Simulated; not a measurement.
# SnMnCo2, LDA: a self-consistent calculation at fixed positions

Program: an electronic-structure code (development build), plane waves with its own PAW datasets. The cell is a known structure type with other elements put in, at an estimated volume, with no exact symmetry. It was generated, and needn't be a real material.

## Input

Lengths are in Å, energies in eV and positions fractional. Keys for the starting density, mixing and convergence are left out.

```yaml
crystal:
  lattice:
    - [-0.009242, 2.937574, 2.983227]
    - [2.902507, 0.063256, 2.910729]
    - [2.96214, 2.924709, 0.003623]
  atoms:
    - { symbol: Sn, position: [0.491488, 0.501424, 0.512031] }
    - { symbol: Mn, position: [0.965808, 0.03402, 0.025524], spin: 2.8, spin_axis: [-0.32225, -0.9119, 0.25413] }
    - { symbol: Co, position: [0.30627, 0.24315, 0.296278], spin: 1.87, spin_axis: [-0.13738, 0.07059, 0.988] }
    - { symbol: Co, position: [0.763676, 0.72077, 0.712328], spin: 1.87, spin_axis: [0.25879, 0.94451, 0.20229] }
kpoints:
  mp_grid: { grid: [5, 5, 5], shift: [0.5, 0.0, 0.5] }
magnetization:
  noncollinear: true
  spin_orbit: false
scf:
  occupations: { method: fermi_dirac, width: 0.069 }
hamiltonian:
  pseudopotentials: { kind: paw }
  xc: lda
basis:
  ecutwfc: 420
```

## Result

The moments were held by a constraint that the input above leaves out: spin_locking {"lock_directions": true}.

- Free energy: -19845.4333 eV per cell, -4961.3583 eV per atom (its zero depends on the PAW datasets)
- Energy extrapolated to zero smearing: -19845.3998 eV per cell
- Valence electrons: 63
- k-points at the start of the run: 125
- Spin: spinor wavefunctions
- Total spin moment of the cell: about (-0.9, -2.5, 0.8) μB

Electrons near each atom are the smooth valence density's integral over a sphere (radii in Å: Sn 1.40, Mn 1.40, Co 1.39). The spheres may overlap, only waves up to 11 Å⁻¹ are summed, and the values aren't ionic charges. The spin moments are the program's own, under a smooth weight round each atom that overlaps its neighbours', so an atom can show some of a neighbour's spin and they needn't add up to the total.

| Atom | Electrons | Spin moment (x, y, z), μB |
|---|---|---|
| Sn 1 | 12.87 | 0.00, 0.00, 0.00 |
| Mn 2 | 14.82 | -0.81, -2.30, 0.64 |
| Co 3 | 17.31 | -0.03, -0.03, 0.14 |
| Co 4 | 17.27 | -0.02, -0.05, 0.01 |

Long-wave Fourier components of the smooth valence density, as the integral over the cell of the density times exp(-iG·r), in electrons:

| h k l | d, Å | Re | Im |
|---|---|---|---|
| 1 0 0 | 3.415 | -1.64 | 2.70 |
| 1 1 1 | 3.402 | 14.1 | -3.12 |
| 0 0 1 | 3.395 | -5.02 | -0.92 |
| 0 1 0 | 3.305 | 0.05 | -2.48 |
| 1 1 0 | 2.944 | -6.09 | 3.00 |
| 0 1 1 | 2.936 | -6.01 | -6.53 |
| 1 0 1 | 2.898 | -4.11 | 6.03 |
| 1 0 -1 | 2.104 | 32.2 | -0.21 |
| 2 1 1 | 2.093 | 28.6 | -5.12 |
| 1 1 2 | 2.081 | 27.3 | -5.37 |
| 1 2 1 | 2.055 | 29.3 | -3.34 |
| 1 -1 0 | 2.045 | 30.6 | -2.88 |
| 0 1 -1 | 2.039 | 31.8 | 2.62 |
| 2 1 0 | 1.794 | 7.50 | -0.85 |
